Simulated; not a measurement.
# VP, PBE +U: a self-consistent calculation at fixed positions

Program: an electronic-structure code (development build), plane waves with its own PAW datasets. The cell is a known structure type with other elements put in, at an estimated volume. It was generated, and needn't be a real material.

## Input

Lengths are in Å, energies in eV and positions fractional. Keys for the starting density, mixing and convergence are left out.

```yaml
crystal:
  lattice:
    - [0.0, 2.59053643, 2.59053643]
    - [2.59053643, 0.0, 2.59053643]
    - [2.59053643, 2.59053643, 0.0]
  atoms:
    - { symbol: V, position: [0.0, 0.0, 0.0], spin: 2.0 }
    - { symbol: P, position: [0.5, 0.5, 0.5] }
kpoints:
  mp_grid: { grid: [6, 6, 6], shift: [0.0, 0.0, 0.0] }
magnetization:
  spin_polarized: true
scf:
  occupations: { method: gaussian, width: 0.02 }
hamiltonian:
  pseudopotentials: { kind: paw }
  xc: pbe
  hubbard:
    projectors: all-electron-ortho-atomic
    sites: [{ species: V, l: d, u_eff: 2.17 }]
basis:
  ecutwfc: 420
```

## Result

- Free energy: -3666.9314 eV per cell, -1833.4657 eV per atom (its zero depends on the PAW datasets)
- Energy extrapolated to zero smearing: -3666.9313 eV per cell
- Valence electrons: 18
- k-points at the start of the run: 112 (the crystal's symmetry wasn't imposed)
- Spin: collinear
- Total spin moment of the cell: about 2.0 μB

Electrons near each atom are the smooth valence density's integral over a sphere (radii in Å: V 1.40, P 1.39). The spheres may overlap, only waves up to 11 Å⁻¹ are summed, and the values aren't ionic charges. The spin moments are the program's own, from other spheres that don't overlap.

| Atom | Electrons | Spin moment, μB |
|---|---|---|
| V 1 | 11.93 | 1.96 |
| P 2 | 4.63 | -0.19 |

Eigenvalues of the Hubbard occupation matrices (spin up; spin down):

- V 1 3d: 0.20 0.45 0.45 0.95 0.95; 0.07 0.07 0.09 0.24 0.24

Long-wave Fourier components of the smooth valence density, as the integral over the cell of the density times exp(-iG·r), in electrons:

| h k l | d, Å | Re | Im |
|---|---|---|---|
| 0 0 1 | 2.991 | 6.47 | 0.00 |
| 0 1 0 | 2.991 | 6.47 | 0.00 |
| 1 0 0 | 2.991 | 6.51 | 0.00 |
| 1 1 1 | 2.991 | 6.47 | 0.00 |
| 0 1 1 | 2.591 | 8.59 | 0.00 |
| 1 0 1 | 2.591 | 8.59 | 0.00 |
| 1 1 0 | 2.591 | 8.59 | 0.00 |
| 0 1 -1 | 1.832 | 5.18 | 0.00 |
| 1 0 -1 | 1.832 | 5.32 | 0.00 |
| 1 1 2 | 1.832 | 5.18 | 0.00 |
| 1 2 1 | 1.832 | 5.18 | 0.00 |
| 1 -1 0 | 1.832 | 5.32 | 0.00 |
| 2 1 1 | 1.832 | 5.32 | 0.00 |
| 0 1 2 | 1.562 | 4.27 | 0.00 |

This state isn't known to be the ground state.
